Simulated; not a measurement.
# SnOYb3VF3K, PBE: a self-consistent calculation at fixed positions

Program: an electronic-structure code (development build), plane waves with its own PAW datasets. The cell is a stack of two films. It was generated, and needn't be a real material.

## Input

Lengths are in Å, energies in eV and positions fractional. Keys for the starting density, mixing and convergence are left out.

```yaml
crystal:
  lattice:
    - [4.408145, -0.028772, -0.028451]
    - [0.028772, -4.518165, -0.034499]
    - [-0.060821, 0.073751, 9.378803]
  atoms:
    - { symbol: Sn, position: [0.193549, 0.288056, 0.12225] }
    - { symbol: O, position: [0.686086, 0.796175, 0.464016] }
    - { symbol: Yb, position: [0.696557, 0.288826, 0.417318] }
    - { symbol: Yb, position: [0.201995, 0.818891, 0.438048] }
    - { symbol: Yb, position: [0.694007, 0.824005, 0.159651] }
    - { symbol: V, position: [0.964923, 0.873085, 0.902556] }
    - { symbol: F, position: [0.011458, 0.418539, 0.882529] }
    - { symbol: F, position: [0.488805, 0.847215, 0.904997] }
    - { symbol: F, position: [0.014569, 0.880147, 0.727585] }
    - { symbol: K, position: [0.505608, 0.360247, 0.721841] }
kpoints:
  mp_grid: { grid: [4, 4, 2], shift: [0.5, 0.5, 0.0] }
magnetization:
  spin_polarized: false
scf:
  occupations: { method: fermi_dirac }
  lower_state_search: "off"
hamiltonian:
  pseudopotentials: { kind: paw }
  xc: pbe
basis:
  ecutwfc: 420
```

## Result

- Free energy: -54855.2693 eV per cell, -5485.5269 eV per atom (its zero depends on the PAW datasets)
- Energy extrapolated to zero smearing: -54855.0429 eV per cell
- Valence electrons: 135
- k-points at the start of the run: 16
- Spin: not polarised

Electrons near each atom are the smooth valence density's integral over a sphere (radii in Å: Sn 1.40, O 0.95, Yb 1.40, V 1.40, F 0.96, K 1.40). The spheres may overlap, only waves up to 11 Å⁻¹ are summed, and the values aren't ionic charges.

| Atom | Electrons |
|---|---|
| Sn 1 | 12.30 |
| O 2 | 5.71 |
| Yb 3 | 22.25 |
| Yb 4 | 22.27 |
| Yb 5 | 22.16 |
| V 6 | 12.99 |
| F 7 | 6.71 |
| F 8 | 6.69 |
| F 9 | 6.82 |
| K 10 | 7.88 |

Long-wave Fourier components of the smooth valence density, as its integral over the cell times exp(-iG·r), in electrons:

| h k l | d, Å | Re | Im |
|---|---|---|---|
| 0 0 1 | 9.377 | -6.57 | -19.4 |
| 0 0 2 | 4.689 | 15.3 | 22.6 |
| 0 1 0 | 4.518 | 17.0 | 19.6 |
| 1 0 0 | 4.408 | 3.97 | 14.0 |
| 0 1 -1 | 4.095 | 1.09 | 9.19 |
| 0 1 1 | 4.046 | 4.38 | 1.41 |
| 1 0 -1 | 4.009 | -2.32 | -9.99 |
| 1 0 1 | 3.969 | 19.8 | 11.1 |
| 0 1 -2 | 3.279 | 3.94 | 2.72 |
| 1 0 -2 | 3.232 | 1.61 | -14.7 |
| 0 1 2 | 3.228 | 2.21 | 4.68 |
| 1 0 2 | 3.191 | 3.73 | 2.99 |
| 1 1 0 | 3.175 | 8.23 | 7.32 |
| 1 -1 0 | 3.135 | 1.47 | -6.15 |

This state isn't known to be the ground state.
